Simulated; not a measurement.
# Rh3, r2SCANh: a self-consistent calculation at fixed positions

Program: an electronic-structure code (development build), plane waves with its own PAW datasets. The cell is a crystal's, with a point defect. It was generated, and needn't be a real material.

## Input

Lengths are in Å, energies in eV and positions fractional. Keys for the starting density, mixing and convergence are left out.

```yaml
crystal:
  lattice:
    - [-2.110698, 3.893939, 1.912139]
    - [1.972019, -2.018519, 3.828699]
    - [1.937435, 1.885057, -0.049439]
  atoms:
    - { symbol: Rh, position: [0.008755, 0.999963, 0.972736] }
    - { symbol: Rh, position: [0.985922, 0.492388, 0.503088] }
    - { symbol: Rh, position: [0.506544, 0.258162, 0.241064] }
kpoints:
  mp_grid: { grid: [3, 2, 4], shift: [0, 0, 0] }
magnetization:
  spin_polarized: false
scf:
  occupations: { method: fermi_dirac }
hamiltonian:
  pseudopotentials: { kind: paw }
  xc: r2scanh
basis:
  ecutwfc: 500
```

## Result

The hybrid ran on the mesh above. Its free energy and density were then corrected to a 4×4×7 mesh, by adding the change that an r2SCAN run showed between the two meshes.

- Free energy: -19241.3078 eV per cell, -6413.7693 eV per atom (its zero depends on the PAW datasets)
- Valence electrons: 51
- k-points at the start of the run: 14
- Spin: not polarised

Electrons near each atom are the smooth valence density's integral over a sphere (radii in Å: Rh 1.40). The spheres may overlap, only waves up to 11 Å⁻¹ are summed, and the values aren't ionic charges.

| Atom | Electrons |
|---|---|
| Rh 1 | 16.11 |
| Rh 2 | 16.15 |
| Rh 3 | 16.03 |

Long-wave Fourier components of the smooth valence density, as its integral over the cell times exp(-iG·r), in electrons:

| h k l | d, Å | Re | Im |
|---|---|---|---|
| 0 1 0 | 4.652 | -0.68 | -14.4 |
| 1 0 0 | 4.579 | 13.6 | 1.03 |
| 1 -1 0 | 3.666 | 0.12 | -13.5 |
| 1 1 0 | 2.969 | 1.06 | 8.36 |
| 0 0 1 | 2.621 | 0.39 | -7.55 |
| 1 0 1 | 2.561 | -0.17 | 9.54 |
| 0 2 0 | 2.326 | 8.23 | 1.63 |
| 1 -1 1 | 2.322 | 8.10 | 0.59 |
| 0 1 1 | 2.322 | 8.01 | 1.58 |
| 2 0 0 | 2.289 | 24.0 | -0.14 |
| 1 -2 0 | 2.273 | 23.8 | 0.00 |
| 0 1 -1 | 2.248 | 23.3 | -1.65 |
| 2 -1 0 | 2.248 | 0.28 | 5.87 |
| 1 1 1 | 2.172 | 22.4 | 1.48 |

This state isn't known to be the ground state.
